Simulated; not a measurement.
# Cd2P2S6, PBE: a self-consistent calculation at fixed positions

Program: an electronic-structure code (development build), plane waves with its own PAW datasets. The cell is strained, with displaced atoms. It was generated, and needn't be a real material.

## Input

Lengths are in Å, energies in eV and positions fractional. Keys for the starting density, mixing and convergence are left out.

```yaml
crystal:
  lattice:
    - [3.155111, 5.237165, 0.139647]
    - [-2.951887, 5.119834, 0.131326]
    - [-3.010943, 1.830798, 6.236479]
  atoms:
    - { symbol: Cd, position: [0.321845, 0.339289, 0.017451] }
    - { symbol: Cd, position: [0.710196, 0.622732, 0.021452] }
    - { symbol: P, position: [0.033367, 0.945348, 0.148166] }
    - { symbol: P, position: [0.936413, 0.103408, 0.832333] }
    - { symbol: S, position: [0.754007, 0.173871, 0.242724] }
    - { symbol: S, position: [0.100395, 0.492672, 0.247376] }
    - { symbol: S, position: [0.403875, 0.825825, 0.266026] }
    - { symbol: S, position: [0.262633, 0.813759, 0.774527] }
    - { symbol: S, position: [0.908558, 0.501477, 0.744345] }
    - { symbol: S, position: [0.61507, 0.192322, 0.729055] }
kpoints:
  mp_grid: { grid: [4, 4, 3], shift: [0.5, 0.5, 0.5] }
magnetization:
  spin_polarized: false
scf:
  occupations: { method: fermi_dirac }
  lower_state_search: "off"
hamiltonian:
  pseudopotentials: { kind: paw }
  xc: pbe
basis:
  ecutwfc: 420
```

## Result

- Free energy: -23433.1411 eV per cell, -2343.3141 eV per atom (its zero depends on the PAW datasets)
- Energy extrapolated to zero smearing: -23433.1411 eV per cell
- Valence electrons: 86
- k-points at the start of the run: 24
- Spin: not polarised

Electrons near each atom are the smooth valence density's integral over a sphere (radii in Å: Cd 1.40, P 1.39, S 1.32). The spheres may overlap, only waves up to 11 Å⁻¹ are summed, and the values aren't ionic charges.

| Atom | Electrons |
|---|---|
| Cd 1 | 19.02 |
| Cd 2 | 18.99 |
| P 3 | 5.65 |
| P 4 | 6.04 |
| S 5 | 5.73 |
| S 6 | 5.46 |
| S 7 | 5.42 |
| S 8 | 5.50 |
| S 9 | 5.50 |
| S 10 | 5.66 |

Long-wave Fourier components of the smooth valence density, as its integral over the cell times exp(-iG·r), in electrons:

| h k l | d, Å | Re | Im |
|---|---|---|---|
| 0 0 1 | 6.189 | 39.4 | -4.11 |
| 1 0 0 | 5.178 | -5.07 | 1.98 |
| 0 1 1 | 5.013 | -15.4 | -0.67 |
| 1 1 0 | 4.915 | -8.37 | -1.02 |
| 1 1 1 | 4.621 | -12.0 | 2.49 |
| 1 0 -1 | 4.578 | -4.72 | -0.79 |
| 0 1 0 | 4.469 | -16.6 | -3.45 |
| 1 0 1 | 3.555 | -9.14 | 1.87 |
| 0 1 2 | 3.498 | -18.6 | 3.10 |
| 1 1 -1 | 3.367 | -12.5 | -2.99 |
| 0 0 2 | 3.095 | 9.24 | -6.71 |
| 1 1 2 | 3.094 | -14.8 | 3.96 |
| 2 1 0 | 3.052 | 21.2 | -0.95 |
| 1 -1 -1 | 3.052 | 21.3 | -1.44 |

This state isn't known to be the ground state.
